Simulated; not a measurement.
# K2Se4Cu2, PBE: a self-consistent calculation at fixed positions

Program: an electronic-structure code (development build), plane waves with its own PAW datasets. The cell is a known structure type with other elements put in, at an estimated volume. It was generated, and needn't be a real material.

## Input

Lengths are in Å, energies in eV and positions fractional. Keys for the starting density, mixing and convergence are left out.

```yaml
crystal:
  lattice:
    - [3.446695, 0.0, 0.0]
    - [-1.723348, 2.984927, 0.0]
    - [0.0, 0.0, 16.876921]
  atoms:
    - { symbol: K, position: [0.0, 0.0, 0.0] }
    - { symbol: K, position: [0.0, 0.0, 0.5] }
    - { symbol: Se, position: [0.3333, 0.6667, 0.152] }
    - { symbol: Se, position: [0.6666, 0.3333, 0.652] }
    - { symbol: Se, position: [0.3333, 0.6667, 0.348] }
    - { symbol: Se, position: [0.6667, 0.3334, 0.848] }
    - { symbol: Cu, position: [0.0, 0.0, 0.25], spin: 1, spin_axis: [0.05058, -0.74088, 0.66973] }
    - { symbol: Cu, position: [0.0, 0.0, 0.75], spin: 1, spin_axis: [-0.98018, 0.13501, -0.14495] }
kpoints:
  mp_grid: { grid: [6, 6, 1], shift: [0.0, 0.0, 0.0] }
magnetization:
  noncollinear: true
  spin_orbit: false
scf:
  occupations: { method: fermi_dirac }
hamiltonian:
  pseudopotentials: { kind: paw }
  xc: pbe
total_charge: 1
basis:
  ecutwfc: 420
```

## Result

- Free energy: -38212.8521 eV per cell, -4776.6065 eV per atom (its zero depends on the PAW datasets)
- Energy extrapolated to zero smearing: -38212.7579 eV per cell
- Valence electrons: 119
- k-points at the start of the run: 13
- Spin: spinor wavefunctions, with every site's spin moment under 0.01 μB

Electrons near each atom are the smooth valence density's integral over a sphere (radii in Å: K 1.40, Se 1.40, Cu 1.40). The spheres may overlap, only waves up to 11 Å⁻¹ are summed, and the values aren't ionic charges.

| Atom | Electrons |
|---|---|
| K 1 | 7.90 |
| K 2 | 7.90 |
| Se 3 | 14.86 |
| Se 4 | 14.86 |
| Se 5 | 14.86 |
| Se 6 | 14.86 |
| Cu 7 | 18.38 |
| Cu 8 | 18.38 |

Long-wave Fourier components of the smooth valence density, as its integral over the cell times exp(-iG·r), in electrons:

| h k l | d, Å | Re | Im |
|---|---|---|---|
| 0 0 2 | 8.438 | -40.4 | 0.00 |
| 0 0 4 | 4.219 | 4.97 | 0.00 |
| 0 1 0 | 2.985 | 17.4 | 0.00 |
| 1 0 0 | 2.985 | 17.4 | 0.00 |
| 1 -1 0 | 2.985 | 17.4 | -0.01 |
| 0 1 1 | 2.939 | 30.2 | 0.00 |
| 0 1 -1 | 2.939 | -30.2 | 0.01 |
| 1 0 1 | 2.939 | -30.2 | 0.00 |
| 1 0 -1 | 2.939 | 30.2 | 0.01 |
| 1 -1 1 | 2.939 | 30.2 | 0.01 |
| 1 -1 -1 | 2.939 | -30.2 | -0.01 |
| 0 1 2 | 2.814 | -11.7 | -0.01 |
| 0 1 -2 | 2.814 | -11.7 | 0.00 |
| 1 0 2 | 2.814 | -11.7 | 0.01 |

This state isn't known to be the ground state.
